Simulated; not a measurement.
# F11Tb4, LDA: a self-consistent calculation at fixed positions

Program: an electronic-structure code (development build), plane waves with its own PAW datasets. The cell is a crystal's, with a point defect. It was generated, and needn't be a real material.

## Input

Lengths are in Å, energies in eV and positions fractional. Keys for the starting density, mixing and convergence are left out.

```yaml
crystal:
  lattice:
    - [6.690134, 0.139665, 0.005119]
    - [0.149014, 7.215549, -0.037487]
    - [0.003446, -0.02365, 4.421027]
  atoms:
    - { symbol: F, position: [0.993839, 0.753799, 0.110578] }
    - { symbol: F, position: [0.025597, 0.285828, 0.928403] }
    - { symbol: F, position: [0.48074, 0.774834, 0.415358] }
    - { symbol: Tb, position: [0.38585, 0.257873, 0.112626] }
    - { symbol: Tb, position: [0.1435, 0.7571, 0.632862] }
    - { symbol: Tb, position: [0.86289, 0.254142, 0.415677] }
    - { symbol: Tb, position: [0.612841, 0.746125, 0.933515] }
    - { symbol: F, position: [0.179337, 0.030897, 0.402301] }
    - { symbol: F, position: [0.313581, 0.969448, 0.863298] }
    - { symbol: F, position: [0.65267, 0.423195, 0.122911] }
    - { symbol: F, position: [0.846522, 0.533157, 0.571215] }
    - { symbol: F, position: [0.827461, 0.93738, 0.649891] }
    - { symbol: F, position: [0.646148, 0.084618, 0.145067] }
    - { symbol: F, position: [0.329054, 0.541698, 0.849264] }
    - { symbol: F, position: [0.163709, 0.416001, 0.428505] }
kpoints:
  mp_grid: { grid: [3, 3, 4], shift: [0.0, 0.0, 0.0] }
magnetization:
  spin_polarized: false
scf:
  occupations: { method: fermi_dirac }
  lower_state_search: "off"
hamiltonian:
  pseudopotentials: { kind: paw }
  xc: lda
basis:
  ecutwfc: 420
```

## Result

- Free energy: -47671.6708 eV per cell, -3178.1114 eV per atom (its zero depends on the PAW datasets)
- Energy extrapolated to zero smearing: -47669.8641 eV per cell
- Valence electrons: 153
- k-points at the start of the run: 19
- Spin: not polarised

Electrons near each atom are the smooth valence density's integral over a sphere (radii in Å: F 0.96, Tb 1.40). The spheres may overlap, only waves up to 11 Å⁻¹ are summed, and the values aren't ionic charges.

| Atom | Electrons |
|---|---|
| F 1 | 6.66 |
| F 2 | 6.65 |
| F 3 | 6.68 |
| Tb 4 | 16.87 |
| Tb 5 | 16.79 |
| Tb 6 | 16.82 |
| Tb 7 | 16.64 |
| F 8 | 6.68 |
| F 9 | 6.70 |
| F 10 | 6.73 |
| F 11 | 6.70 |
| F 12 | 6.67 |
| F 13 | 6.73 |
| F 14 | 6.71 |
| F 15 | 6.69 |

Long-wave Fourier components of the smooth valence density, as the integral over the cell of the density times exp(-iG·r), in electrons:

| h k l | d, Å | Re | Im |
|---|---|---|---|
| 0 1 0 | 7.211 | -0.81 | 2.70 |
| 1 0 0 | 6.686 | 2.56 | -3.87 |
| 1 1 0 | 5.007 | 1.63 | -6.66 |
| 1 -1 0 | 4.804 | -5.27 | 2.70 |
| 0 0 1 | 4.421 | 3.15 | -2.80 |
| 0 1 -1 | 3.787 | 31.3 | -2.26 |
| 0 1 1 | 3.751 | -33.4 | -2.38 |
| 1 0 1 | 3.691 | -24.5 | 8.80 |
| 1 0 -1 | 3.684 | -39.8 | -7.40 |
| 0 2 0 | 3.605 | -33.8 | 10.9 |
| 2 0 0 | 3.343 | -6.61 | -1.17 |
| 1 1 -1 | 3.324 | -20.4 | 5.18 |
| 1 1 1 | 3.304 | -15.4 | 11.4 |
| 1 -1 1 | 3.267 | 15.3 | -5.99 |

This state isn't known to be the ground state. Spin polarisation was switched off, and a magnetic state may lie much lower.
